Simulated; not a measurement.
# SmPd3, PBE +U: a self-consistent calculation at fixed positions

Program: an electronic-structure code (development build), plane waves with its own PAW datasets. The cell is a slab in vacuum. It was generated, and needn't be a real material.

## Input

Lengths are in Å, energies in eV and positions fractional. Keys for the starting density, mixing and convergence are left out.

```yaml
crystal:
  lattice:
    - [4.001337, 0.0, 0.0]
    - [5.3e-05, 4.002444, 0.0]
    - [0.0, 0.0, 16.721269]
  atoms:
    - { symbol: Sm, position: [0.996556, 0.051712, 0.060084], spin: 5.0 }
    - { symbol: Pd, position: [0.998281, 0.483337, 0.181841], spin: 1.0 }
    - { symbol: Pd, position: [0.472483, 0.059493, 0.181466], spin: 1.0 }
    - { symbol: Pd, position: [0.526464, 0.484675, 0.058639], spin: 1.0 }
kpoints:
  mp_grid: { grid: [5, 5, 1], shift: [0.5, 0.5, 0.0] }
magnetization:
  spin_polarized: true
scf:
  occupations: { method: methfessel_paxton, width: 0.0119 }
hamiltonian:
  pseudopotentials: { kind: paw }
  xc: pbe
  hubbard:
    projectors: all-electron-ortho-atomic
    sites: [{ species: Sm, l: f, u_eff: 2.39 }]
basis:
  ecutwfc: 420
```

## Result

- Free energy: -29161.7222 eV per cell, -7290.4306 eV per atom (its zero depends on the PAW datasets)
- Energy extrapolated to zero smearing: -29161.7222 eV per cell
- Valence electrons: 70
- k-points at the start of the run: 13
- Spin: collinear
- Total spin moment of the cell: about 5.6 μB

Electrons near each atom are the smooth valence density's integral over a sphere (radii in Å: Sm 1.40, Pd 1.40). The spheres may overlap, only waves up to 11 Å⁻¹ are summed, and the values aren't ionic charges. The spin moments are the program's own, from other spheres that don't overlap.

| Atom | Electrons | Spin moment, μB |
|---|---|---|
| Sm 1 | 13.95 | 5.26 |
| Pd 2 | 17.27 | -0.05 |
| Pd 3 | 17.27 | -0.05 |
| Pd 4 | 17.42 | -0.04 |

Eigenvalues of the Hubbard occupation matrices (spin up; spin down):

- Sm 1 4f: 0.05 0.35 0.99 1.00 1.00 1.00 1.00; 0.01 0.01 0.01 0.01 0.01 0.01 0.01

Long-wave Fourier components of the smooth valence density, as its integral over the cell times exp(-iG·r), in electrons:

| h k l | d, Å | Re | Im |
|---|---|---|---|
| 0 0 1 | 16.721 | 45.8 | -44.4 |
| 0 0 2 | 8.361 | 0.93 | -47.0 |
| 0 0 3 | 5.574 | -17.7 | -17.2 |
| 0 0 4 | 4.180 | -2.35 | 2.64 |
| 0 1 0 | 4.002 | -4.55 | -11.4 |
| 1 0 0 | 4.001 | -2.76 | 0.32 |
| 0 1 1 | 3.893 | -11.4 | -5.16 |
| 0 1 -1 | 3.893 | 3.88 | -9.16 |
| 1 0 1 | 3.892 | -3.85 | 2.17 |
| 1 0 -1 | 3.892 | -1.63 | 0.69 |
| 0 1 2 | 3.610 | -10.0 | 3.52 |
| 0 1 -2 | 3.610 | 5.67 | -2.09 |
| 1 0 2 | 3.609 | -2.48 | 4.83 |
| 1 0 -2 | 3.609 | -2.47 | 1.54 |

This state isn't known to be the ground state. An open f shell has many self-consistent states, and a run often ends in a higher one.
